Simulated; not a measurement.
# ReYBa2O6, r2SCAN: a self-consistent calculation at fixed positions

Program: an electronic-structure code (development build), plane waves with its own PAW datasets. The cell is a known structure type with other elements put in, at an estimated volume. It was generated, and needn't be a real material.

## Input

Lengths are in Å, energies in eV and positions fractional. Keys for the starting density, mixing and convergence are left out.

```yaml
crystal:
  lattice:
    - [0.0, 4.15590252, 4.15590252]
    - [4.15590252, 0.0, 4.15590252]
    - [4.15590252, 4.15590252, 0.0]
  atoms:
    - { symbol: Re, position: [0.0, 0.0, 0.0], spin: 2.0 }
    - { symbol: "Y", position: [0.5, 0.5, 0.5] }
    - { symbol: Ba, position: [0.25, 0.25, 0.25] }
    - { symbol: Ba, position: [0.75, 0.75, 0.75] }
    - { symbol: O, position: [0.768293107, 0.231706893, 0.231706893] }
    - { symbol: O, position: [0.231706893, 0.768293107, 0.768293107] }
    - { symbol: O, position: [0.231706893, 0.768293107, 0.231706893] }
    - { symbol: O, position: [0.768293107, 0.231706893, 0.768293107] }
    - { symbol: O, position: [0.231706893, 0.231706893, 0.768293107] }
    - { symbol: O, position: [0.768293107, 0.768293107, 0.231706893] }
kpoints:
  mp_grid: { grid: [4, 4, 4], shift: [0.0, 0.0, 0.0] }
magnetization:
  spin_polarized: true
scf:
  occupations: { method: fermi_dirac }
hamiltonian:
  pseudopotentials: { kind: paw }
  xc: r2scan
basis:
  ecutwfc: 500
```

## Result

- Free energy: -30094.5420 eV per cell, -3009.4542 eV per atom (its zero depends on the PAW datasets)
- Energy extrapolated to zero smearing: -30094.4909 eV per cell
- Valence electrons: 82
- k-points at the start of the run: 8
- Spin: collinear
- Total spin moment of the cell: about 2.0 μB

Electrons near each atom are the smooth valence density's integral over a sphere (radii in Å: Re 1.40, Y 1.40, Ba 1.40, O 0.95). The spheres may overlap, only waves up to 11 Å⁻¹ are summed, and the values aren't ionic charges. The spin moments are the program's own, from other spheres that don't overlap.

| Atom | Electrons | Spin moment, μB |
|---|---|---|
| Re 1 | 14.70 | 0.85 |
| Y 2 | 9.17 | 0.03 |
| Ba 3 | 7.37 | 0.01 |
| Ba 4 | 7.37 | 0.01 |
| O 5 | 5.79 | 0.04 |
| O 6 | 5.79 | 0.04 |
| O 7 | 5.79 | 0.04 |
| O 8 | 5.79 | 0.04 |
| O 9 | 5.79 | 0.04 |
| O 10 | 5.79 | 0.04 |

Long-wave Fourier components of the smooth valence density, as its integral over the cell times exp(-iG·r), in electrons:

| h k l | d, Å | Re | Im |
|---|---|---|---|
| 0 0 1 | 4.799 | 7.29 | 0.00 |
| 0 1 0 | 4.799 | 7.29 | 0.00 |
| 1 0 0 | 4.799 | 7.29 | 0.00 |
| 1 1 1 | 4.799 | 7.29 | 0.00 |
| 0 1 1 | 4.156 | 17.5 | 0.00 |
| 1 0 1 | 4.156 | 17.5 | 0.00 |
| 1 1 0 | 4.156 | 17.5 | 0.00 |
| 0 1 -1 | 2.939 | 11.0 | 0.00 |
| 1 0 -1 | 2.939 | 11.0 | 0.00 |
| 1 1 2 | 2.939 | 11.0 | 0.00 |
| 1 2 1 | 2.939 | 11.0 | 0.00 |
| 1 -1 0 | 2.939 | 11.0 | 0.00 |
| 2 1 1 | 2.939 | 11.0 | 0.00 |
| 0 1 2 | 2.506 | 1.45 | 0.00 |

This state isn't known to be the ground state.
